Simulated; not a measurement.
# Sc2Au2Si2, ωPBEh: a self-consistent calculation at fixed positions

Program: an electronic-structure code (development build), plane waves with its own PAW datasets. The cell matches entry 1510292 of the Crystallography Open Database, at 0.982 times its volume per atom.

## Input

Lengths are in Å, energies in eV and positions fractional. Keys for the starting density, mixing and convergence are left out.

```yaml
crystal:
  lattice:
    - [4.186192, 0.0, 0.0]
    - [-2.093096, 3.625349, 0.0]
    - [0.0, 0.0, 6.761316]
  atoms:
    - { symbol: Sc, position: [0.0, 0.0, 0.5] }
    - { symbol: Au, position: [0.6667, 0.3333, 0.2158] }
    - { symbol: Au, position: [0.6666, 0.3333, 0.7842] }
    - { symbol: Sc, position: [0.0, 0.0, 0.0] }
    - { symbol: Si, position: [0.3333, 0.6667, 0.297] }
    - { symbol: Si, position: [0.3334, 0.6667, 0.703] }
kpoints:
  mp_grid: { grid: [3, 3, 2], shift: [0, 0, 0] }
magnetization:
  spin_polarized: false
scf:
  occupations: { method: methfessel_paxton, width: 0.228 }
hamiltonian:
  pseudopotentials: { kind: paw }
  xc: wpbeh
basis:
  ecutwfc: 420
```

## Result

The hybrid ran on the mesh above. Its free energy and density were then corrected to a 5×5×3 mesh, by adding the change that a PBE run showed between the two meshes.

- Free energy: -31833.4157 eV per cell, -5305.5693 eV per atom (its zero depends on the PAW datasets)
- Valence electrons: 68
- k-points at the start of the run: 8
- Spin: not polarised

Electrons near each atom are the smooth valence density's integral over a sphere (radii in Å: Sc 1.40, Au 1.40, Si 1.40). The spheres may overlap, only waves up to 11 Å⁻¹ are summed, and the values aren't ionic charges.

| Atom | Electrons |
|---|---|
| Sc 1 | 9.59 |
| Au 2 | 18.20 |
| Au 3 | 18.20 |
| Sc 4 | 9.53 |
| Si 5 | 3.64 |
| Si 6 | 3.64 |

Long-wave Fourier components of the smooth valence density, as its integral over the cell times exp(-iG·r), in electrons:

| h k l | d, Å | Re | Im |
|---|---|---|---|
| 0 0 1 | 6.761 | 5.48 | 0.00 |
| 0 1 0 | 3.625 | -0.71 | -20.5 |
| 1 0 0 | 3.625 | -0.72 | 20.5 |
| 1 -1 0 | 3.625 | -0.72 | -20.5 |
| 0 0 2 | 3.381 | -12.0 | 0.00 |
| 0 1 1 | 3.195 | -2.27 | -5.23 |
| 0 1 -1 | 3.195 | -2.27 | -5.23 |
| 1 0 1 | 3.195 | -2.26 | 5.23 |
| 1 0 -1 | 3.195 | -2.27 | 5.23 |
| 1 -1 1 | 3.195 | -2.26 | -5.23 |
| 1 -1 -1 | 3.195 | -2.27 | -5.23 |
| 0 1 2 | 2.473 | 19.4 | 14.3 |
| 0 1 -2 | 2.473 | 19.4 | 14.3 |
| 1 0 2 | 2.473 | 19.4 | -14.3 |

This state isn't known to be the ground state.
